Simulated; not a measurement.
# K2Ho2S4, r2SCAN: a self-consistent calculation at fixed positions

Program: an electronic-structure code (development build), plane waves with its own PAW datasets. The cell is a known structure type with other elements put in, at an estimated volume. It was generated, and needn't be a real material.

## Input

Lengths are in Å, energies in eV and positions fractional. Keys for the starting density, mixing and convergence are left out.

```yaml
crystal:
  lattice:
    - [1.9953411, 3.45603257, 0.0]
    - [-1.9953411, 1.15201452, 7.32355305]
    - [3.9906822, -2.30401805, 7.32355305]
  atoms:
    - { symbol: K, position: [0.0, 0.0, 0.0] }
    - { symbol: K, position: [0.5, 0.5, 0.5] }
    - { symbol: Ho, position: [0.0, 0.0, 0.5] }
    - { symbol: Ho, position: [0.5, 0.5, 0.0] }
    - { symbol: S, position: [0.0, 0.46692, 0.23346] }
    - { symbol: S, position: [0.5, 0.96692, 0.73346] }
    - { symbol: S, position: [0.0, 0.53308, 0.76654] }
    - { symbol: S, position: [0.5, 0.03308, 0.26654] }
kpoints:
  mp_grid: { grid: [5, 3, 3], shift: [0.5, 0.0, 0.0] }
magnetization:
  spin_polarized: true
scf:
  occupations: { method: gaussian, width: 0.0483 }
hamiltonian:
  pseudopotentials: { kind: paw }
  xc: r2scan
basis:
  ecutwfc: 500
```

## Result

- Free energy: -29389.4940 eV per cell, -3673.6867 eV per atom (its zero depends on the PAW datasets)
- Energy extrapolated to zero smearing: -29389.4940 eV per cell
- Valence electrons: 84
- k-points at the start of the run: 23 (the crystal's symmetry wasn't imposed)
- Spin: collinear
- Total spin moment of the cell: about 0.0 μB

Electrons near each atom are the smooth valence density's integral over a sphere (radii in Å: K 1.40, Ho 1.40, S 1.32). The spheres may overlap, only waves up to 11 Å⁻¹ are summed, and the values aren't ionic charges. The spin moments are the program's own, from other spheres that don't overlap.

| Atom | Electrons | Spin moment, μB |
|---|---|---|
| K 1 | 7.86 | 0.00 |
| K 2 | 7.86 | 0.00 |
| Ho 3 | 18.75 | -3.93 |
| Ho 4 | 18.75 | 3.93 |
| S 5 | 5.44 | 0.00 |
| S 6 | 5.44 | 0.00 |
| S 7 | 5.44 | 0.00 |
| S 8 | 5.44 | 0.00 |

Long-wave Fourier components of the smooth valence density, as its integral over the cell times exp(-iG·r), in electrons:

| h k l | d, Å | Re | Im |
|---|---|---|---|
| 0 1 1 | 7.324 | -28.8 | 0.00 |
| 0 2 2 | 3.662 | 30.2 | 0.00 |
| 0 1 -1 | 3.414 | -16.4 | 0.00 |
| 1 0 1 | 3.414 | -16.4 | 0.00 |
| 1 0 -1 | 3.414 | -16.4 | 0.00 |
| 1 1 0 | 3.297 | 27.1 | 0.00 |
| 0 0 2 | 3.297 | 27.1 | 0.00 |
| 1 -1 0 | 3.297 | 27.1 | 0.00 |
| 0 2 0 | 2.925 | 45.7 | 0.00 |
| 1 1 2 | 2.925 | 45.7 | 0.00 |
| 1 -1 -2 | 2.925 | 45.7 | 0.00 |
| 1 2 1 | 2.716 | -11.4 | 0.00 |
| 0 1 3 | 2.716 | -11.4 | 0.00 |
| 1 -2 -1 | 2.716 | -11.4 | 0.00 |

This state isn't known to be the ground state. An open f shell has many self-consistent states, and a run often ends in a higher one.
